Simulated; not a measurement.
# I6Cs2Pt, PBEsol: a self-consistent calculation at fixed positions

Program: an electronic-structure code (development build), plane waves with its own PAW datasets. The cell is a crystal's, with a point defect. It was generated, and needn't be a real material.

## Input

Lengths are in Å, energies in eV and positions fractional. Keys for the starting density, mixing and convergence are left out.

```yaml
crystal:
  lattice:
    - [-0.015918, 5.426694, 5.452172]
    - [5.496236, -0.004008, 5.440262]
    - [5.534135, 5.452683, -0.041908]
  atoms:
    - { symbol: I, position: [0.248879, 0.233461, 0.721742] }
    - { symbol: I, position: [0.736027, 0.726823, 0.270735] }
    - { symbol: I, position: [0.768244, 0.237185, 0.216634] }
    - { symbol: Cs, position: [0.281894, 0.760521, 0.735808] }
    - { symbol: I, position: [0.215112, 0.754906, 0.226544] }
    - { symbol: I, position: [0.749882, 0.23626, 0.819329] }
    - { symbol: I, position: [0.284632, 0.232156, 0.238343] }
    - { symbol: Cs, position: [0.773839, 0.735019, 0.763288] }
    - { symbol: Pt, position: [0.008126, 0.03828, 0.973502] }
kpoints:
  mp_grid: { grid: [3, 3, 3], shift: [0.0, 0.5, 0.0] }
magnetization:
  spin_polarized: false
scf:
  occupations: { method: fermi_dirac }
  lower_state_search: "off"
hamiltonian:
  pseudopotentials: { kind: paw }
  xc: pbesol
basis:
  ecutwfc: 420
```

## Result

- Free energy: -68151.5022 eV per cell, -7572.3891 eV per atom (its zero depends on the PAW datasets)
- Energy extrapolated to zero smearing: -68151.4053 eV per cell
- Valence electrons: 138
- k-points at the start of the run: 14
- Spin: not polarised

Electrons near each atom are the smooth valence density's integral over a sphere (radii in Å: I 1.40, Cs 1.40, Pt 1.40). The spheres may overlap, only waves up to 11 Å⁻¹ are summed, and the values aren't ionic charges.

| Atom | Electrons |
|---|---|
| I 1 | 15.22 |
| I 2 | 15.04 |
| I 3 | 15.16 |
| Cs 4 | 6.73 |
| I 5 | 15.15 |
| I 6 | 15.35 |
| I 7 | 15.00 |
| Cs 8 | 6.68 |
| Pt 9 | 17.61 |

Long-wave Fourier components of the smooth valence density, as the integral over the cell of the density times exp(-iG·r), in electrons:

| h k l | d, Å | Re | Im |
|---|---|---|---|
| 0 0 1 | 6.365 | 23.7 | -15.0 |
| 1 0 0 | 6.325 | 16.0 | -0.29 |
| 0 1 0 | 6.307 | 19.2 | -20.0 |
| 1 1 1 | 6.301 | 31.7 | -1.17 |
| 0 1 1 | 5.523 | 30.7 | -7.05 |
| 1 1 0 | 5.467 | 14.3 | -5.75 |
| 1 0 1 | 5.442 | 17.2 | 8.72 |
| 1 0 -1 | 3.905 | 12.3 | 3.89 |
| 1 1 2 | 3.884 | 17.5 | 3.95 |
| 1 -1 0 | 3.869 | 12.6 | -3.45 |
| 0 1 -1 | 3.867 | -1.54 | -12.5 |
| 1 2 1 | 3.866 | 12.9 | -13.0 |
| 2 1 1 | 3.846 | -0.15 | -15.6 |
| 0 1 2 | 3.337 | 8.31 | 10.5 |

This state isn't known to be the ground state.
